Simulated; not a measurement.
# I2Na2O4H8, r2SCAN: a self-consistent calculation at fixed positions

Program: an electronic-structure code (development build), plane waves with its own PAW datasets. The cell is strained, with displaced atoms. It was generated, and needn't be a real material.

## Input

Lengths are in Å, energies in eV and positions fractional. Keys for the starting density, mixing and convergence are left out.

```yaml
crystal:
  lattice:
    - [6.112228, -0.016105, 0.00792]
    - [-3.060182, 6.621988, -0.000737]
    - [-1.04872, -3.164575, 6.470931]
  atoms:
    - { symbol: I, position: [0.1053, 0.869918, 0.226875] }
    - { symbol: I, position: [0.863682, 0.118367, 0.771117] }
    - { symbol: Na, position: [0.827925, 0.639937, 0.470129] }
    - { symbol: Na, position: [0.185044, 0.337623, 0.510937] }
    - { symbol: O, position: [0.396662, 0.525985, 0.298677] }
    - { symbol: O, position: [0.619176, 0.496592, 0.714304] }
    - { symbol: O, position: [0.215389, 0.709947, 0.717481] }
    - { symbol: O, position: [0.795728, 0.290284, 0.296163] }
    - { symbol: H, position: [0.402191, 0.866179, 0.74008] }
    - { symbol: H, position: [0.609541, 0.141936, 0.257562] }
    - { symbol: H, position: [0.22734, 0.749493, 0.844643] }
    - { symbol: H, position: [0.7909, 0.236832, 0.144291] }
    - { symbol: H, position: [0.269378, 0.384609, 0.152783] }
    - { symbol: H, position: [0.706804, 0.615849, 0.830859] }
    - { symbol: H, position: [0.334529, 0.638757, 0.288864] }
    - { symbol: H, position: [0.662097, 0.371044, 0.730066] }
kpoints:
  mp_grid: { grid: [4, 3, 3], shift: [0.0, 0.5, 0.5] }
magnetization:
  spin_polarized: false
scf:
  occupations: { method: fermi_dirac }
  lower_state_search: "off"
hamiltonian:
  pseudopotentials: { kind: paw }
  xc: r2scan
basis:
  ecutwfc: 500
```

## Result

- Free energy: -20440.8607 eV per cell, -1277.5538 eV per atom (its zero depends on the PAW datasets)
- Energy extrapolated to zero smearing: -20440.8607 eV per cell
- Valence electrons: 84
- k-points at the start of the run: 19
- Spin: not polarised

Electrons near each atom are the smooth valence density's integral over a sphere (radii in Å: I 1.40, Na 1.40, O 0.95, H 0.66). The spheres may overlap, only waves up to 11 Å⁻¹ are summed, and the values aren't ionic charges.

| Atom | Electrons |
|---|---|
| I 1 | 15.13 |
| I 2 | 15.11 |
| Na 3 | 8.27 |
| Na 4 | 8.24 |
| O 5 | 5.84 |
| O 6 | 6.02 |
| O 7 | 5.97 |
| O 8 | 5.85 |
| H 9 | 0.67 |
| H 10 | 0.76 |
| H 11 | 1.41 |
| H 12 | 0.90 |
| H 13 | 0.81 |
| H 14 | 1.36 |
| H 15 | 0.84 |
| H 16 | 0.78 |

Long-wave Fourier components of the smooth valence density, as its integral over the cell times exp(-iG·r), in electrons:

| h k l | d, Å | Re | Im |
|---|---|---|---|
| 0 0 1 | 6.474 | -16.4 | -0.59 |
| 0 1 0 | 5.942 | -3.73 | 0.99 |
| 0 1 -1 | 5.837 | 5.04 | -0.07 |
| 1 -1 0 | 5.546 | 3.02 | -0.03 |
| 1 0 0 | 5.229 | 19.6 | 2.02 |
| 1 0 -1 | 4.946 | 11.8 | 2.92 |
| 1 -1 1 | 4.340 | -24.7 | -1.44 |
| 1 -1 -1 | 4.094 | 11.4 | 1.78 |
| 0 1 1 | 3.651 | 21.1 | 1.80 |
| 0 1 -2 | 3.578 | -16.6 | -0.48 |
| 1 1 -1 | 3.564 | 10.0 | 0.50 |
| 1 0 1 | 3.536 | -13.3 | -1.92 |
| 1 -2 1 | 3.474 | -23.3 | -1.84 |
| 1 -2 0 | 3.428 | -33.8 | 1.54 |

This state isn't known to be the ground state.
